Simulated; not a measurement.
# HgW, a composed functional: a self-consistent calculation at fixed positions

Program: an electronic-structure code (development build), plane waves with its own PAW datasets. The cell is a known structure type with other elements put in, at an estimated volume. It was generated, and needn't be a real material.

## Input

Lengths are in Å, energies in eV and positions fractional. Keys for the starting density, mixing and convergence are left out.

```yaml
crystal:
  lattice:
    - [1.71102948, 2.96358545, 0.0]
    - [-1.71102948, 2.96358545, 0.0]
    - [0.0, 0.0, 3.35101241]
  atoms:
    - { symbol: Hg, position: [0.0, 0.0, 0.0] }
    - { symbol: W, position: [0.3333, 0.3334, 0.5] }
kpoints:
  mp_grid: { grid: [6, 6, 5], shift: [0.0, 0.0, 0.5] }
magnetization:
  spin_polarized: false
scf:
  occupations: { method: fermi_dirac }
  lower_state_search: "off"
hamiltonian:
  pseudopotentials: { kind: paw }
  xc: { exchange: { rpbe: 0.17, slater: 0.83 }, correlation: pbesol }
basis:
  ecutwfc: 420
```

## Result

- Free energy: -23627.3121 eV per cell, -11813.6560 eV per atom (its zero depends on the PAW datasets)
- Energy extrapolated to zero smearing: -23627.2757 eV per cell
- Valence electrons: 34
- k-points at the start of the run: 39
- Spin: not polarised

Electrons near each atom are the smooth valence density's integral over a sphere (radii in Å: Hg 1.40, W 1.40). The spheres may overlap, only waves up to 11 Å⁻¹ are summed, and the values aren't ionic charges.

| Atom | Electrons |
|---|---|
| Hg 1 | 19.28 |
| W 2 | 12.61 |

Long-wave Fourier components of the smooth valence density, as its integral over the cell times exp(-iG·r), in electrons:

| h k l | d, Å | Re | Im |
|---|---|---|---|
| 0 0 1 | 3.351 | 5.34 | 0.00 |
| 0 1 0 | 2.964 | 8.68 | -6.22 |
| 1 0 0 | 2.964 | 8.68 | -6.23 |
| 1 1 0 | 2.964 | 8.68 | 6.23 |
| 0 1 1 | 2.220 | 11.3 | 4.08 |
| 0 1 -1 | 2.220 | 11.3 | 4.08 |
| 1 0 1 | 2.220 | 11.3 | 4.08 |
| 1 0 -1 | 2.220 | 11.3 | 4.08 |
| 1 1 1 | 2.220 | 11.3 | -4.08 |
| 1 1 -1 | 2.220 | 11.3 | -4.08 |
| 1 2 0 | 1.711 | 8.58 | 0.00 |
| 1 -1 0 | 1.711 | 8.58 | 0.00 |
| 2 1 0 | 1.711 | 8.58 | 0.00 |
| 0 0 2 | 1.675 | 8.08 | 0.00 |

This state isn't known to be the ground state.
